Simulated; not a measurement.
# MnPF2, PBEsol: a self-consistent calculation at fixed positions

Program: an electronic-structure code (development build), plane waves with its own PAW datasets. The cell is a known structure type with other elements put in, at an estimated volume. It was generated, and needn't be a real material.

## Input

Lengths are in Å, energies in eV and positions fractional. Keys for the starting density, mixing and convergence are left out.

```yaml
crystal:
  lattice:
    - [3.71312437, 0.0, 0.0]
    - [-1.85656219, 3.21566711, 0.0]
    - [-1.85656219, 1.07188904, 5.28754482]
  atoms:
    - { symbol: Mn, position: [0.0, 0.0, 0.0001], spin: 4.5, spin_axis: [1.0, 0.0, 0.0] }
    - { symbol: P, position: [0.5, 0.5, 0.5] }
    - { symbol: F, position: [0.5855, 0.4145, 0.7565] }
    - { symbol: F, position: [0.4145, 0.5855, 0.2435] }
kpoints:
  mp_grid: { grid: [6, 6, 4], shift: [0.5, 0.5, 0.0] }
magnetization:
  noncollinear: true
  spin_orbit: false
  spin_spiral: { q: [0.0, 0.0, 0.5] }
scf:
  occupations: { method: gaussian, width: 0.0892 }
hamiltonian:
  pseudopotentials: { kind: paw }
  xc: pbesol
basis:
  ecutwfc: 420
```

## Result

- Free energy: -6198.9009 eV per cell, -1549.7252 eV per atom (its zero depends on the PAW datasets)
- Energy extrapolated to zero smearing: -6198.8962 eV per cell
- Valence electrons: 34
- k-points at the start of the run: 45
- Spin: spinor wavefunctions

Electrons near each atom are the smooth valence density's integral over a sphere (radii in Å: Mn 1.40, P 1.39, F 0.96). The spheres may overlap, only waves up to 11 Å⁻¹ are summed, and the values aren't ionic charges. The spin moments are the program's own, under a smooth weight round each atom that overlaps its neighbours', so an atom can show some of a neighbour's spin and they needn't add up to the total. Each is in the spiral's frame at its atom.

| Atom | Electrons | Spin moment (x, y, z), μB |
|---|---|---|
| Mn 1 | 13.78 | 3.83, -0.01, 0.00 |
| P 2 | 9.95 | 0.00, 0.00, 0.00 |
| F 3 | 7.02 | 0.07, 0.07, 0.00 |
| F 4 | 7.02 | 0.07, -0.07, 0.00 |

Long-wave Fourier components of the smooth valence density, as its integral over the cell times exp(-iG·r), in electrons:

| h k l | d, Å | Re | Im |
|---|---|---|---|
| 0 0 1 | 5.287 | 9.86 | -0.01 |
| 0 1 0 | 3.152 | -0.49 | 0.00 |
| 1 0 0 | 3.152 | -0.49 | 0.00 |
| 1 -1 -1 | 3.152 | -0.47 | 0.01 |
| 0 1 1 | 2.980 | 16.9 | -0.01 |
| 1 0 -1 | 2.980 | 16.9 | 0.01 |
| 1 -1 0 | 2.980 | 16.9 | 0.00 |
| 0 0 2 | 2.644 | 1.28 | -0.01 |
| 0 1 -1 | 2.498 | 4.98 | 0.01 |
| 1 0 1 | 2.498 | 4.98 | -0.01 |
| 1 -1 -2 | 2.498 | 4.98 | 0.01 |
| 0 1 2 | 2.258 | 15.9 | -0.01 |
| 1 0 -2 | 2.258 | 15.9 | 0.01 |
| 1 -1 1 | 2.258 | 15.9 | -0.01 |

This state isn't known to be the ground state.
